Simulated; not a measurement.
# Ir7NiB8Y4, PBE: a self-consistent calculation at fixed positions

Program: an electronic-structure code (development build), plane waves with its own PAW datasets. The cell is a crystal's, with a point defect. It was generated, and needn't be a real material.

## Input

Lengths are in Å, energies in eV and positions fractional. Keys for the starting density, mixing and convergence are left out.

```yaml
crystal:
  lattice:
    - [5.24154, 4.51772, 5.353606]
    - [0.017493, -4.697438, 2.804813]
    - [5.172255, 0.066468, -2.66499]
  atoms:
    - { symbol: Ir, position: [0.368382, 0.121782, 0.613035] }
    - { symbol: Ni, position: [0.874684, 0.636691, 0.134317] }
    - { symbol: Ir, position: [0.004269, 0.748374, 0.499451] }
    - { symbol: Ir, position: [0.51292, 0.248049, 0.998019] }
    - { symbol: Ir, position: [0.124086, 0.385875, 0.882603] }
    - { symbol: Ir, position: [0.630355, 0.877992, 0.381975] }
    - { symbol: Ir, position: [0.503256, 0.756768, 0.000326] }
    - { symbol: Ir, position: [0.995688, 0.247082, 0.500326] }
    - { symbol: B, position: [0.339546, 0.44519, 0.903109] }
    - { symbol: B, position: [0.849102, 0.963533, 0.406138] }
    - { symbol: B, position: [0.037, 0.409661, 0.222555] }
    - { symbol: B, position: [0.51743, 0.928059, 0.72753] }
    - { symbol: B, position: [0.159201, 0.038924, 0.582777] }
    - { symbol: B, position: [0.65126, 0.526973, 0.085667] }
    - { symbol: B, position: [0.469999, 0.088781, 0.29098] }
    - { symbol: B, position: [0.979048, 0.587619, 0.779741] }
    - { symbol: "Y", position: [0.185633, 0.950319, 0.050804] }
    - { symbol: "Y", position: [0.68806, 0.434303, 0.559734] }
    - { symbol: "Y", position: [0.309925, 0.562495, 0.45257] }
    - { symbol: "Y", position: [0.818189, 0.064449, 0.935813] }
kpoints:
  mp_grid: { grid: [2, 4, 4], shift: [0.0, 0.5, 0.5] }
magnetization:
  spin_polarized: false
scf:
  occupations: { method: fermi_dirac, width: 0.0621 }
  lower_state_search: "off"
hamiltonian:
  pseudopotentials: { kind: paw }
  xc: pbe
basis:
  ecutwfc: 420
```

## Result

- Free energy: -106038.9903 eV per cell, -5301.9495 eV per atom (its zero depends on the PAW datasets)
- Energy extrapolated to zero smearing: -106038.9331 eV per cell
- Valence electrons: 205
- k-points at the start of the run: 16
- Spin: not polarised

Electrons near each atom are the smooth valence density's integral over a sphere (radii in Å: Ir 1.40, Ni 1.38, B 1.15, Y 1.40). The spheres may overlap, only waves up to 11 Å⁻¹ are summed, and the values aren't ionic charges.

| Atom | Electrons |
|---|---|
| Ir 1 | 17.06 |
| Ni 2 | 18.34 |
| Ir 3 | 16.71 |
| Ir 4 | 16.81 |
| Ir 5 | 16.91 |
| Ir 6 | 16.73 |
| Ir 7 | 16.61 |
| Ir 8 | 16.82 |
| B 9 | 3.43 |
| B 10 | 3.54 |
| B 11 | 3.54 |
| B 12 | 3.64 |
| B 13 | 3.63 |
| B 14 | 3.38 |
| B 15 | 3.72 |
| B 16 | 3.36 |
| Y 17 | 9.00 |
| Y 18 | 8.98 |
| Y 19 | 9.01 |
| Y 20 | 8.98 |

Long-wave Fourier components of the smooth valence density, as its integral over the cell times exp(-iG·r), in electrons:

| h k l | d, Å | Re | Im |
|---|---|---|---|
| 1 0 0 | 8.432 | 2.59 | 1.89 |
| 0 0 1 | 5.487 | -0.20 | -1.50 |
| 0 1 0 | 5.296 | 0.41 | 1.54 |
| 1 0 1 | 5.193 | 3.67 | 0.28 |
| 1 -1 0 | 4.632 | -1.08 | -2.69 |
| 1 1 0 | 4.350 | -37.8 | 1.72 |
| 0 1 -1 | 4.308 | -37.3 | 0.42 |
| 1 -1 1 | 4.279 | -3.09 | -2.78 |
| 2 0 0 | 4.216 | 33.6 | 0.04 |
| 1 0 -1 | 4.170 | -35.6 | 4.32 |
| 2 0 1 | 3.805 | 4.60 | -2.36 |
| 1 1 -1 | 3.508 | -2.63 | -3.66 |
| 2 -1 1 | 3.461 | -10.0 | -3.81 |
| 0 1 1 | 3.453 | 14.6 | 2.64 |

This state isn't known to be the ground state.
